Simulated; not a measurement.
# Au4Lu4, a composed functional: a self-consistent calculation at fixed positions

Program: an electronic-structure code (development build), plane waves with its own PAW datasets. The cell is strained, with displaced atoms. It was generated, and needn't be a real material.

## Input

Lengths are in Å, energies in eV and positions fractional. Keys for the starting density, mixing and convergence are left out.

```yaml
crystal:
  lattice:
    - [7.120578, 3.40781, -0.208613]
    - [-0.015409, 6.846438, -0.104431]
    - [-0.078199, -0.052216, 3.540804]
  atoms:
    - { symbol: Au, position: [0.023302, 0.00146, 0.076981] }
    - { symbol: Au, position: [0.995903, 0.532428, 0.011764] }
    - { symbol: Au, position: [0.479185, 0.262885, 0.064838] }
    - { symbol: Au, position: [0.488069, 0.76696, 0.998096] }
    - { symbol: Lu, position: [0.25836, 0.09248, 0.465915] }
    - { symbol: Lu, position: [0.245503, 0.624717, 0.534152] }
    - { symbol: Lu, position: [0.75454, 0.375806, 0.476551] }
    - { symbol: Lu, position: [0.742398, 0.874295, 0.466797] }
kpoints:
  mp_grid: { grid: [3, 3, 5], shift: [0.0, 0.0, 0.0] }
magnetization:
  spin_polarized: false
scf:
  occupations: { method: fermi_dirac }
  lower_state_search: "off"
hamiltonian:
  pseudopotentials: { kind: paw }
  xc: { exchange: pbe, correlation: lda }
basis:
  ecutwfc: 420
```

## Result

- Free energy: -112235.8721 eV per cell, -14029.4840 eV per atom (its zero depends on the PAW datasets)
- Energy extrapolated to zero smearing: -112235.8184 eV per cell
- Valence electrons: 176
- k-points at the start of the run: 23
- Spin: not polarised

Electrons near each atom are the smooth valence density's integral over a sphere (radii in Å: Au 1.40, Lu 1.40). The spheres may overlap, only waves up to 11 Å⁻¹ are summed, and the values aren't ionic charges.

| Atom | Electrons |
|---|---|
| Au 1 | 18.08 |
| Au 2 | 17.99 |
| Au 3 | 17.98 |
| Au 4 | 18.06 |
| Lu 5 | 23.07 |
| Lu 6 | 22.95 |
| Lu 7 | 22.85 |
| Lu 8 | 22.90 |

Long-wave Fourier components of the smooth valence density, as its integral over the cell times exp(-iG·r), in electrons:

| h k l | d, Å | Re | Im |
|---|---|---|---|
| 1 0 0 | 7.123 | -0.99 | -5.68 |
| 0 1 0 | 6.182 | 3.49 | 6.88 |
| 1 1 0 | 6.156 | -0.57 | -2.76 |
| 1 -1 0 | 3.911 | -4.62 | -7.66 |
| 2 1 0 | 3.892 | 3.19 | -4.70 |
| 2 0 0 | 3.562 | -22.4 | 2.49 |
| 0 0 1 | 3.537 | -22.6 | -19.1 |
| 1 2 0 | 3.422 | -21.4 | -16.7 |
| 1 0 -1 | 3.225 | -4.56 | -2.39 |
| 1 1 -1 | 3.130 | -2.04 | 0.78 |
| 1 0 1 | 3.114 | 5.11 | -5.26 |
| 0 2 0 | 3.091 | 6.46 | 0.84 |
| 0 1 -1 | 3.081 | 6.01 | 11.4 |
| 2 2 0 | 3.078 | -6.87 | -8.98 |

This state isn't known to be the ground state.
